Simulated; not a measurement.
# W4C4, a composed functional: a self-consistent calculation at fixed positions

Program: an electronic-structure code (development build), plane waves with its own PAW datasets. The cell is strained, with displaced atoms. It was generated, and needn't be a real material.

## Input

Lengths are in Å, energies in eV and positions fractional. Keys for the starting density, mixing and convergence are left out.

```yaml
crystal:
  lattice:
    - [4.239892, 2.625783, -0.047339]
    - [-1.389877, 2.585219, 0.042168]
    - [-0.087376, 0.044619, 5.740895]
  atoms:
    - { symbol: W, position: [0.981241, 0.987678, 0.992016] }
    - { symbol: W, position: [0.005239, 0.997849, 0.491141] }
    - { symbol: W, position: [0.506077, 0.549663, 0.979736] }
    - { symbol: W, position: [0.516832, 0.480367, 0.490274] }
    - { symbol: C, position: [0.363357, 0.021321, 0.281523] }
    - { symbol: C, position: [0.344331, 0.961823, 0.752601] }
    - { symbol: C, position: [0.832445, 0.507187, 0.240707] }
    - { symbol: C, position: [0.806164, 0.541338, 0.716726] }
kpoints:
  mp_grid: { grid: [4, 6, 3], shift: [0.5, 0.0, 0.5] }
magnetization:
  spin_polarized: false
scf:
  occupations: { method: fermi_dirac }
  lower_state_search: "off"
hamiltonian:
  pseudopotentials: { kind: paw }
  xc:
    exchange: { pbe: { weight: 1.0, kappa: 0.97, mu: 0.2367 } }
    correlation: lyp
basis:
  ecutwfc: 420
```

## Result

- Free energy: -42612.4502 eV per cell, -5326.5563 eV per atom (its zero depends on the PAW datasets)
- Energy extrapolated to zero smearing: -42612.4291 eV per cell
- Valence electrons: 72
- k-points at the start of the run: 36
- Spin: not polarised

Electrons near each atom are the smooth valence density's integral over a sphere (radii in Å: W 1.40, C 1.06). The spheres may overlap, only waves up to 11 Å⁻¹ are summed, and the values aren't ionic charges.

| Atom | Electrons |
|---|---|
| W 1 | 12.77 |
| W 2 | 12.96 |
| W 3 | 13.10 |
| W 4 | 13.39 |
| C 5 | 4.12 |
| C 6 | 4.20 |
| C 7 | 4.16 |
| C 8 | 4.25 |

Long-wave Fourier components of the smooth valence density, as its integral over the cell times exp(-iG·r), in electrons:

| h k l | d, Å | Re | Im |
|---|---|---|---|
| 0 0 1 | 5.738 | -1.23 | 0.68 |
| 1 0 0 | 4.977 | -1.25 | 3.22 |
| 1 0 -1 | 3.798 | 0.14 | 1.63 |
| 1 0 1 | 3.723 | 0.23 | -0.12 |
| 0 1 0 | 2.929 | 0.32 | 2.96 |
| 0 0 2 | 2.869 | 18.7 | 3.92 |
| 0 1 1 | 2.640 | -1.31 | 2.76 |
| 1 1 0 | 2.595 | 19.5 | -7.52 |
| 0 1 -1 | 2.578 | 1.72 | 3.26 |
| 1 0 -2 | 2.508 | -0.63 | 2.92 |
| 2 0 0 | 2.489 | 19.2 | 5.77 |
| 1 0 2 | 2.464 | 2.25 | -0.92 |
| 1 -1 0 | 2.459 | 18.7 | -6.06 |
| 1 1 1 | 2.378 | 0.58 | 0.61 |

This state isn't known to be the ground state.
